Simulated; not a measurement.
# InDyPd2, r2SCAN +U: a self-consistent calculation at fixed positions

Program: an electronic-structure code (development build), plane waves with its own PAW datasets. The cell is a known structure type with other elements put in, then strained and with its atoms displaced. It was generated, and needn't be a real material.

## Input

Lengths are in Å, energies in eV and positions fractional. Keys for the starting density, mixing and convergence are left out.

```yaml
crystal:
  lattice:
    - [0.054121, 3.325115, 3.183379]
    - [3.22557, 0.067365, 3.170135]
    - [3.269078, 3.355379, 0.023857]
  atoms:
    - { symbol: In, position: [0.976763, 0.9801, 0.042758] }
    - { symbol: Dy, position: [0.487142, 0.505401, 0.531703] }
    - { symbol: Pd, position: [0.246448, 0.240996, 0.264155] }
    - { symbol: Pd, position: [0.725532, 0.773023, 0.762858] }
kpoints:
  mp_grid: { grid: [5, 5, 5], shift: [0.5, 0.0, 0.0] }
magnetization:
  spin_polarized: true
scf:
  occupations: { method: fermi_dirac }
hamiltonian:
  pseudopotentials: { kind: paw }
  xc: r2scan
  hubbard:
    projectors: all-electron-ortho-atomic
    sites:
      - { species: Dy, l: f, u_eff: 3.61 }
      - { species: Pd, l: d, u_eff: 2.4 }
basis:
  ecutwfc: 500
```

## Result

- Free energy: -30202.5193 eV per cell, -7550.6298 eV per atom (its zero depends on the PAW datasets)
- Energy extrapolated to zero smearing: -30202.4891 eV per cell
- Valence electrons: 69
- k-points at the start of the run: 63
- Spin: collinear
- Total spin moment of the cell: about 5.2 μB

Electrons near each atom are the smooth valence density's integral over a sphere (radii in Å: In 1.40, Dy 1.40, Pd 1.40). The spheres may overlap, only waves up to 11 Å⁻¹ are summed, and the values aren't ionic charges. The spin moments are the program's own, from other spheres that don't overlap.

| Atom | Electrons | Spin moment, μB |
|---|---|---|
| In 1 | 11.74 | 0.00 |
| Dy 2 | 17.98 | 5.05 |
| Pd 3 | 17.62 | 0.01 |
| Pd 4 | 17.62 | 0.00 |

Long-wave Fourier components of the smooth valence density, as its integral over the cell times exp(-iG·r), in electrons:

| h k l | d, Å | Re | Im |
|---|---|---|---|
| 1 1 1 | 3.783 | -6.11 | 2.26 |
| 0 0 1 | 3.746 | -5.57 | 0.48 |
| 1 0 0 | 3.702 | -7.22 | -0.01 |
| 0 1 0 | 3.682 | -2.73 | 1.47 |
| 1 0 1 | 3.305 | -3.73 | -2.67 |
| 0 1 1 | 3.219 | -3.71 | -1.02 |
| 1 1 0 | 3.165 | -3.81 | 1.67 |
| 1 1 2 | 2.341 | 33.3 | -7.30 |
| 2 1 1 | 2.299 | 33.5 | 0.98 |
| 0 1 -1 | 2.273 | 32.4 | 4.48 |
| 1 -1 0 | 2.272 | 32.6 | 3.54 |
| 1 2 1 | 2.260 | 32.5 | -2.58 |
| 1 0 -1 | 2.253 | 31.6 | 7.93 |
| 2 1 2 | 2.004 | -4.09 | 1.74 |

This state isn't known to be the ground state. An open f shell has many self-consistent states, and a run often ends in a higher one.
